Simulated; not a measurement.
# Cr2F6, PBE +U: a self-consistent calculation at fixed positions

Program: an electronic-structure code (development build), plane waves with its own PAW datasets. The cell matches entry 2102652 of the Crystallography Open Database, at 1.019 times its volume per atom.

## Input

Lengths are in Å, energies in eV and positions fractional. Keys for the starting density, mixing and convergence are left out.

```yaml
crystal:
  lattice:
    - [2.50888376, 1.44850388, 4.43252735]
    - [-2.50888376, 1.44850388, 4.43252735]
    - [0.0, -2.89700777, 4.43252735]
  atoms:
    - { symbol: Cr, position: [0.0, 0.0, 0.0], spin: 3.0 }
    - { symbol: Cr, position: [0.5, 0.5, 0.5], spin: -3.0 }
    - { symbol: F, position: [0.8653, 0.6347, 0.25] }
    - { symbol: F, position: [0.25, 0.8653, 0.6347] }
    - { symbol: F, position: [0.6347, 0.25, 0.8653] }
    - { symbol: F, position: [0.1347, 0.3653, 0.75] }
    - { symbol: F, position: [0.75, 0.1347, 0.3653] }
    - { symbol: F, position: [0.3653, 0.75, 0.1347] }
kpoints:
  mp_grid: { grid: [4, 4, 4], shift: [0.0, 0.0, 0.0] }
magnetization:
  spin_polarized: true
scf:
  occupations: { method: cold, width: 0.0593 }
hamiltonian:
  pseudopotentials: { kind: paw }
  xc: pbe
  hubbard:
    projectors: all-electron-ortho-atomic
    sites: [{ species: Cr, l: d, u_eff: 2.3 }]
basis:
  ecutwfc: 420
```

## Result

- Free energy: -11607.8164 eV per cell, -1450.9770 eV per atom (its zero depends on the PAW datasets)
- Energy extrapolated to zero smearing: -11607.8164 eV per cell
- Valence electrons: 70
- k-points at the start of the run: 14
- Spin: collinear
- Total spin moment of the cell: about 0.0 μB

Electrons near each atom are the smooth valence density's integral over a sphere (radii in Å: Cr 1.40, F 0.96). The spheres may overlap, only waves up to 11 Å⁻¹ are summed, and the values aren't ionic charges. The spin moments are the program's own, from other spheres that don't overlap.

| Atom | Electrons | Spin moment, μB |
|---|---|---|
| Cr 1 | 14.16 | 2.37 |
| Cr 2 | 14.16 | -2.37 |
| F 3 | 6.76 | 0.00 |
| F 4 | 6.76 | 0.00 |
| F 5 | 6.76 | 0.00 |
| F 6 | 6.76 | 0.00 |
| F 7 | 6.76 | 0.00 |
| F 8 | 6.76 | 0.00 |

Long-wave Fourier components of the smooth valence density, as its integral over the cell times exp(-iG·r), in electrons:

| h k l | d, Å | Re | Im |
|---|---|---|---|
| 1 0 1 | 3.638 | 26.2 | 0.00 |
| 1 1 0 | 3.638 | 26.2 | 0.00 |
| 0 1 1 | 3.638 | 26.2 | 0.00 |
| 1 1 2 | 2.640 | 11.8 | 0.00 |
| 2 1 1 | 2.640 | 11.8 | 0.00 |
| 1 2 1 | 2.640 | 11.8 | 0.00 |
| 0 1 -1 | 2.509 | 2.81 | 0.00 |
| 1 0 -1 | 2.509 | 2.81 | 0.00 |
| 1 -1 0 | 2.509 | 2.81 | 0.00 |
| 2 2 2 | 2.216 | -11.8 | 0.00 |
| 1 0 2 | 2.183 | -20.2 | 0.00 |
| 2 0 1 | 2.183 | 20.2 | 0.00 |
| 0 1 2 | 2.183 | 20.2 | 0.00 |
| 1 2 0 | 2.183 | 20.2 | 0.00 |

This state isn't known to be the ground state.
